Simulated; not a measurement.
# Cl8Ru4Zn2, PBE: a self-consistent calculation at fixed positions

Program: an electronic-structure code (development build), plane waves with its own PAW datasets. The cell is a known structure type with other elements put in, at an estimated volume. It was generated, and needn't be a real material.

## Input

Lengths are in Å, energies in eV and positions fractional. Keys for the starting density, mixing and convergence are left out.

```yaml
crystal:
  lattice:
    - [8.001254, 0.0, 0.0]
    - [0.0, 6.538247, 0.0]
    - [-2.049725, 0.0, 5.939346]
  atoms:
    - { symbol: Cl, position: [0.9336, 0.25, 0.1073] }
    - { symbol: Cl, position: [0.0664, 0.75, 0.8927] }
    - { symbol: Cl, position: [0.3644, 0.25, 0.0759] }
    - { symbol: Cl, position: [0.6356, 0.75, 0.9241] }
    - { symbol: Ru, position: [0.0438, 0.25, 0.7049] }
    - { symbol: Ru, position: [0.9562, 0.75, 0.2951] }
    - { symbol: Zn, position: [0.2064, 0.25, 0.2818] }
    - { symbol: Zn, position: [0.7936, 0.75, 0.7182] }
    - { symbol: Cl, position: [0.2667, 0.5017, 0.5021] }
    - { symbol: Cl, position: [0.7333, 0.0017, 0.4979] }
    - { symbol: Cl, position: [0.7333, 0.4983, 0.4979] }
    - { symbol: Cl, position: [0.2667, 0.9983, 0.5021] }
    - { symbol: Ru, position: [0.5751, 0.25, 0.7823] }
    - { symbol: Ru, position: [0.4249, 0.75, 0.2177] }
kpoints:
  mp_grid: { grid: [3, 3, 3], shift: [0.5, 0.0, 0.0] }
magnetization:
  spin_polarized: false
scf:
  occupations: { method: fermi_dirac }
  lower_state_search: "off"
hamiltonian:
  pseudopotentials: { kind: paw }
  xc: pbe
basis:
  ecutwfc: 420
```

## Result

- Free energy: -38778.0727 eV per cell, -2769.8623 eV per atom (its zero depends on the PAW datasets)
- Energy extrapolated to zero smearing: -38777.4648 eV per cell
- Valence electrons: 144
- k-points at the start of the run: 10
- Spin: not polarised

Electrons near each atom are the smooth valence density's integral over a sphere (radii in Å: Cl 1.28, Ru 1.40, Zn 1.40). The spheres may overlap, only waves up to 11 Å⁻¹ are summed, and the values aren't ionic charges.

| Atom | Electrons |
|---|---|
| Cl 1 | 6.27 |
| Cl 2 | 6.27 |
| Cl 3 | 6.29 |
| Cl 4 | 6.29 |
| Ru 5 | 14.50 |
| Ru 6 | 14.50 |
| Zn 7 | 12.31 |
| Zn 8 | 12.31 |
| Cl 9 | 6.26 |
| Cl 10 | 6.26 |
| Cl 11 | 6.26 |
| Cl 12 | 6.26 |
| Ru 13 | 14.51 |
| Ru 14 | 14.51 |

Long-wave Fourier components of the smooth valence density, as its integral over the cell times exp(-iG·r), in electrons:

| h k l | d, Å | Re | Im |
|---|---|---|---|
| 1 0 0 | 7.564 | 8.73 | 0.00 |
| 0 0 1 | 5.939 | -10.2 | 0.00 |
| 1 0 -1 | 5.652 | 16.3 | 0.00 |
| 1 1 0 | 4.946 | -18.4 | 0.00 |
| 1 -1 0 | 4.946 | 18.4 | 0.00 |
| 0 1 1 | 4.396 | 17.7 | 0.00 |
| 0 1 -1 | 4.396 | -17.7 | 0.00 |
| 1 1 -1 | 4.276 | 10.7 | 0.00 |
| 1 -1 -1 | 4.276 | -10.7 | 0.00 |
| 1 0 1 | 4.071 | -31.5 | 0.00 |
| 2 0 -1 | 3.801 | -6.72 | 0.00 |
| 2 0 0 | 3.782 | 4.35 | 0.00 |
| 1 1 1 | 3.456 | -1.94 | 0.00 |
| 1 -1 1 | 3.456 | 1.94 | 0.00 |

This state isn't known to be the ground state.
